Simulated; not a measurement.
# Ru2Sn8Mg2, r2SCAN: a self-consistent calculation at fixed positions

Program: an electronic-structure code (development build), plane waves with its own PAW datasets. The cell is strained, with displaced atoms. It was generated, and needn't be a real material.

## Input

Lengths are in Å, energies in eV and positions fractional. Keys for the starting density, mixing and convergence are left out.

```yaml
crystal:
  lattice:
    - [-0.049322, 6.674361, -0.09019]
    - [6.692765, -0.049322, 0.016103]
    - [3.308379, 3.38725, -5.675323]
  atoms:
    - { symbol: Ru, position: [0.30608, 0.262241, 0.496666] }
    - { symbol: Ru, position: [0.705083, 0.757797, 0.504259] }
    - { symbol: Sn, position: [0.702179, 0.464886, 0.268564] }
    - { symbol: Sn, position: [0.568913, 0.018279, 0.218736] }
    - { symbol: Sn, position: [0.999582, 0.234886, 0.217291] }
    - { symbol: Sn, position: [0.175955, 0.630629, 0.376985] }
    - { symbol: Sn, position: [0.850087, 0.305128, 0.695324] }
    - { symbol: Sn, position: [0.056384, 0.852216, 0.665933] }
    - { symbol: Sn, position: [0.463331, 0.970065, 0.726037] }
    - { symbol: Sn, position: [0.29157, 0.463392, 0.766062] }
    - { symbol: Mg, position: [0.910335, 0.956142, 0.062511] }
    - { symbol: Mg, position: [0.549694, 0.487459, 0.980828] }
kpoints:
  mp_grid: { grid: [3, 3, 3], shift: [0.5, 0.5, 0.0] }
magnetization:
  spin_polarized: false
scf:
  occupations: { method: fermi_dirac }
  lower_state_search: "off"
hamiltonian:
  pseudopotentials: { kind: paw }
  xc: r2scan
basis:
  ecutwfc: 500
```

## Result

- Free energy: -63936.9508 eV per cell, -5328.0792 eV per atom (its zero depends on the PAW datasets)
- Energy extrapolated to zero smearing: -63936.8813 eV per cell
- Valence electrons: 164
- k-points at the start of the run: 14
- Spin: not polarised

Electrons near each atom are the smooth valence density's integral over a sphere (radii in Å: Ru 1.40, Sn 1.40, Mg 1.40). The spheres may overlap, only waves up to 11 Å⁻¹ are summed, and the values aren't ionic charges.

| Atom | Electrons |
|---|---|
| Ru 1 | 15.60 |
| Ru 2 | 15.28 |
| Sn 3 | 12.66 |
| Sn 4 | 12.54 |
| Sn 5 | 12.52 |
| Sn 6 | 12.54 |
| Sn 7 | 12.53 |
| Sn 8 | 12.31 |
| Sn 9 | 12.35 |
| Sn 10 | 12.48 |
| Mg 11 | 9.52 |
| Mg 12 | 9.05 |

Long-wave Fourier components of the smooth valence density, as its integral over the cell times exp(-iG·r), in electrons:

| h k l | d, Å | Re | Im |
|---|---|---|---|
| 1 0 1 | 5.810 | 15.8 | 8.59 |
| 0 1 0 | 5.766 | -4.20 | -7.41 |
| 0 1 1 | 5.743 | -2.20 | -6.08 |
| 1 0 0 | 5.676 | -3.32 | 4.83 |
| 0 0 1 | 5.637 | -26.3 | -0.67 |
| 1 -1 0 | 4.760 | 8.45 | 8.15 |
| 1 1 1 | 4.691 | 19.9 | -1.16 |
| 1 -1 1 | 3.677 | 3.57 | 5.25 |
| 1 1 2 | 3.634 | -16.6 | 12.3 |
| 1 -1 -1 | 3.598 | -2.48 | 4.29 |
| 1 1 0 | 3.578 | -2.96 | 5.11 |
| 0 2 1 | 3.346 | 12.4 | -0.71 |
| 2 0 1 | 3.336 | 4.67 | 4.53 |
| 1 0 2 | 3.312 | 8.84 | -12.0 |

This state isn't known to be the ground state.
